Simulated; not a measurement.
# NiSnF6, PBE with spin-orbit coupling: a self-consistent calculation at fixed positions

Program: an electronic-structure code (development build), plane waves with its own PAW datasets. The cell is strained, with displaced atoms. It was generated, and needn't be a real material.

## Input

Lengths are in Å, energies in eV and positions fractional. Keys for the starting density, mixing and convergence are left out.

```yaml
crystal:
  lattice:
    - [2.729946, 4.425305, 0.126967]
    - [-2.750623, 4.437243, 0.003511]
    - [-2.633797, 1.550137, 4.546523]
  atoms:
    - { symbol: Ni, position: [0.503925, 0.996198, 0.505404], spin: 2, spin_axis: [0.98081, -0.0822, -0.17677] }
    - { symbol: Sn, position: [0.007208, 0.999209, 0.996519] }
    - { symbol: F, position: [0.416236, 0.561621, 0.248717] }
    - { symbol: F, position: [0.014135, 0.178124, 0.238085] }
    - { symbol: F, position: [0.815262, 0.765815, 0.244191] }
    - { symbol: F, position: [0.572329, 0.445731, 0.755729] }
    - { symbol: F, position: [0.9809, 0.828698, 0.754811] }
    - { symbol: F, position: [0.192634, 0.224192, 0.759275] }
kpoints:
  mp_grid: { grid: [4, 5, 4], shift: [0.0, 0.0, 0.5] }
magnetization:
  noncollinear: true
  spin_orbit: true
scf:
  occupations: { method: fermi_dirac, width: 0.0254 }
hamiltonian:
  pseudopotentials: { kind: paw_fr }
  xc: pbe
basis:
  ecutwfc: 420
```

## Result

- Free energy: -16714.5753 eV per cell, -2089.3219 eV per atom (its zero depends on the PAW datasets)
- Energy extrapolated to zero smearing: -16714.5753 eV per cell
- Valence electrons: 74
- k-points at the start of the run: 80
- Spin: spinor wavefunctions
- Total spin moment of the cell: about (1.9, -0.2, -0.3) μB

Electrons near each atom are the smooth valence density's integral over a sphere (radii in Å: Ni 1.38, Sn 1.40, F 0.96). The spheres may overlap, only waves up to 11 Å⁻¹ are summed, and the values aren't ionic charges. The spin moments are the program's own, under a smooth weight round each atom that overlaps its neighbours', so an atom can show some of a neighbour's spin and they needn't add up to the total.

| Atom | Electrons | Spin moment (x, y, z), μB |
|---|---|---|
| Ni 1 | 16.42 | 1.62, -0.14, -0.29 |
| Sn 2 | 12.98 | 0.01, 0.00, 0.00 |
| F 3 | 6.66 | 0.05, -0.01, -0.01 |
| F 4 | 6.69 | 0.05, 0.00, -0.01 |
| F 5 | 6.70 | 0.05, 0.00, -0.01 |
| F 6 | 6.64 | 0.07, -0.01, -0.01 |
| F 7 | 6.69 | 0.05, 0.00, -0.01 |
| F 8 | 6.74 | 0.04, 0.00, -0.01 |

Long-wave Fourier components of the smooth valence density, as the integral over the cell of the density times exp(-iG·r), in electrons:

| h k l | d, Å | Re | Im |
|---|---|---|---|
| 0 0 1 | 4.581 | -3.39 | 0.73 |
| 1 0 0 | 4.477 | 1.19 | -0.40 |
| 0 1 1 | 4.389 | 0.86 | 0.51 |
| 1 1 0 | 4.180 | 1.00 | -0.33 |
| 0 1 0 | 3.906 | 19.8 | 0.61 |
| 1 1 1 | 3.774 | 20.0 | -0.88 |
| 1 0 -1 | 3.755 | 20.1 | -0.06 |
| 1 0 1 | 2.838 | 24.9 | -1.43 |
| 1 -1 -1 | 2.738 | 7.28 | -1.55 |
| 0 1 2 | 2.736 | 24.0 | -0.84 |
| 1 1 -1 | 2.677 | 23.0 | -0.42 |
| 1 2 1 | 2.605 | 5.62 | -0.47 |
| 2 1 0 | 2.593 | 6.13 | -1.15 |
| 1 -1 0 | 2.400 | 15.2 | 0.31 |

This state isn't known to be the ground state.
